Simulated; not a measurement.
# Ni2Cr4S8, r2SCAN +U: a self-consistent calculation at fixed positions

Program: an electronic-structure code (development build), plane waves with its own PAW datasets. The cell is strained, with displaced atoms. It was generated, and needn't be a real material.

## Input

Lengths are in Å, energies in eV and positions fractional. Keys for the starting density, mixing and convergence are left out.

```yaml
crystal:
  lattice:
    - [-0.044377, 6.793801, -0.025717]
    - [6.017364, -0.038538, 0.011077]
    - [-2.926762, 1.737995, -5.644388]
  atoms:
    - { symbol: Ni, position: [0.235587, 0.548914, 0.034412] }
    - { symbol: Ni, position: [0.719147, 0.488153, 0.001327] }
    - { symbol: Cr, position: [0.105777, 0.78803, 0.534437] }
    - { symbol: Cr, position: [0.608842, 0.725102, 0.514118] }
    - { symbol: Cr, position: [0.353115, 0.224064, 0.524244] }
    - { symbol: Cr, position: [0.87656, 0.214039, 0.440373] }
    - { symbol: S, position: [0.452013, 0.505902, 0.232034] }
    - { symbol: S, position: [0.930343, 0.464803, 0.274638] }
    - { symbol: S, position: [0.075786, 0.527718, 0.732513] }
    - { symbol: S, position: [0.552707, 0.50752, 0.702607] }
    - { symbol: S, position: [0.177439, 0.94777, 0.252947] }
    - { symbol: S, position: [0.685304, 0.973568, 0.300757] }
    - { symbol: S, position: [0.295864, 0.035826, 0.799943] }
    - { symbol: S, position: [0.786423, 0.056705, 0.774887] }
kpoints:
  mp_grid: { grid: [3, 4, 3], shift: [0.0, 0.0, 0.0] }
magnetization:
  spin_polarized: false
scf:
  occupations: { method: fermi_dirac }
  lower_state_search: "off"
hamiltonian:
  pseudopotentials: { kind: paw }
  xc: r2scan
  hubbard:
    projectors: all-electron-ortho-atomic
    sites:
      - { species: Cr, l: d, u_eff: 3.74 }
      - { species: Ni, l: d, u_eff: 3.87 }
basis:
  ecutwfc: 500
```

## Result

- Free energy: -32452.3995 eV per cell, -2318.0285 eV per atom (its zero depends on the PAW datasets)
- Energy extrapolated to zero smearing: -32452.2748 eV per cell
- Valence electrons: 140
- k-points at the start of the run: 19
- Spin: not polarised

Electrons near each atom are the smooth valence density's integral over a sphere (radii in Å: Ni 1.38, Cr 1.40, S 1.32). The spheres may overlap, only waves up to 11 Å⁻¹ are summed, and the values aren't ionic charges.

| Atom | Electrons |
|---|---|
| Ni 1 | 17.80 |
| Ni 2 | 17.83 |
| Cr 3 | 13.32 |
| Cr 4 | 13.64 |
| Cr 5 | 13.45 |
| Cr 6 | 13.89 |
| S 7 | 5.68 |
| S 8 | 5.52 |
| S 9 | 5.43 |
| S 10 | 5.61 |
| S 11 | 5.57 |
| S 12 | 5.64 |
| S 13 | 5.27 |
| S 14 | 5.33 |

Eigenvalues of the Hubbard occupation matrices (for one spin):

- Ni 1 3d: 0.68 0.84 0.96 0.97 0.98
- Ni 2 3d: 0.61 0.89 0.97 0.97 0.98
- Cr 3 3d: 0.11 0.23 0.35 0.77 0.96
- Cr 4 3d: 0.19 0.25 0.46 0.59 0.95
- Cr 5 3d: 0.12 0.22 0.34 0.82 0.94
- Cr 6 3d: 0.14 0.34 0.37 0.75 0.88

Long-wave Fourier components of the smooth valence density, as the integral over the cell of the density times exp(-iG·r), in electrons:

| h k l | d, Å | Re | Im |
|---|---|---|---|
| 1 0 0 | 6.491 | -0.73 | -1.13 |
| 0 0 1 | 5.633 | -16.5 | -2.74 |
| 0 1 0 | 5.340 | -26.5 | 3.43 |
| 0 1 -1 | 5.275 | -31.9 | -0.98 |
| 1 0 1 | 5.057 | 0.49 | -4.69 |
| 1 -1 1 | 4.439 | -0.40 | 2.99 |
| 1 1 0 | 4.403 | 12.4 | -3.49 |
| 1 -1 0 | 3.892 | 0.07 | -1.86 |
| 1 1 -1 | 3.818 | 7.99 | 7.07 |
| 1 0 -1 | 3.742 | -4.78 | 2.55 |
| 2 0 1 | 3.259 | -24.5 | -3.67 |
| 2 0 0 | 3.245 | -25.6 | -9.61 |
| 0 1 1 | 3.207 | -31.9 | 4.96 |
| 1 1 1 | 3.201 | 3.59 | -2.20 |

This state isn't known to be the ground state. Spin polarisation was switched off, and a magnetic state may lie much lower.
